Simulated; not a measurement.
# SrAu2Si2, PBE: a self-consistent calculation at fixed positions

Program: an electronic-structure code (development build), plane waves with its own PAW datasets. The cell is a known structure type with other elements put in, then strained and with its atoms displaced. It was generated, and needn't be a real material.

## Input

Lengths are in Å, energies in eV and positions fractional. Keys for the starting density, mixing and convergence are left out.

```yaml
crystal:
  lattice:
    - [0.00619, 4.342111, -0.017584]
    - [4.34178, 0.00619, 0.001082]
    - [2.17273, 2.194543, -5.05793]
  atoms:
    - { symbol: Sr, position: [0.106231, 0.019447, 0.973768] }
    - { symbol: Au, position: [0.816163, 0.390709, 0.480504] }
    - { symbol: Au, position: [0.288856, 0.759398, 0.535754] }
    - { symbol: Si, position: [0.355132, 0.404492, 0.218066] }
    - { symbol: Si, position: [0.63726, 0.656354, 0.71329] }
kpoints:
  mp_grid: { grid: [5, 5, 4], shift: [0.0, 0.0, 0.0] }
magnetization:
  spin_polarized: false
scf:
  occupations: { method: fermi_dirac }
  lower_state_search: "off"
hamiltonian:
  pseudopotentials: { kind: paw }
  xc: pbe
basis:
  ecutwfc: 420
```

## Result

- Free energy: -31113.7657 eV per cell, -6222.7531 eV per atom (its zero depends on the PAW datasets)
- Energy extrapolated to zero smearing: -31113.7342 eV per cell
- Valence electrons: 56
- k-points at the start of the run: 51
- Spin: not polarised

Electrons near each atom are the smooth valence density's integral over a sphere (radii in Å: Sr 1.40, Au 1.40, Si 1.40). The spheres may overlap, only waves up to 11 Å⁻¹ are summed, and the values aren't ionic charges.

| Atom | Electrons |
|---|---|
| Sr 1 | 8.19 |
| Au 2 | 18.37 |
| Au 3 | 18.23 |
| Si 4 | 3.54 |
| Si 5 | 4.65 |

Long-wave Fourier components of the smooth valence density, as its integral over the cell times exp(-iG·r), in electrons:

| h k l | d, Å | Re | Im |
|---|---|---|---|
| 0 0 1 | 5.050 | -24.0 | 2.80 |
| 1 0 1 | 4.001 | 4.85 | -4.66 |
| 0 1 0 | 3.990 | -6.81 | 5.00 |
| 0 1 1 | 3.988 | 9.24 | -3.18 |
| 1 0 0 | 3.977 | 4.64 | -4.70 |
| 1 1 1 | 3.075 | -8.70 | 14.5 |
| 1 -1 0 | 3.066 | -16.1 | -5.15 |
| 1 0 2 | 2.671 | -0.39 | 1.41 |
| 0 1 -1 | 2.661 | 15.2 | -6.18 |
| 0 1 2 | 2.660 | 3.67 | 1.81 |
| 1 0 -1 | 2.650 | -1.42 | -1.62 |
| 1 1 2 | 2.632 | 16.0 | -17.7 |
| 1 -1 1 | 2.628 | 21.6 | 0.25 |
| 1 1 0 | 2.620 | 15.0 | -15.7 |

This state isn't known to be the ground state.
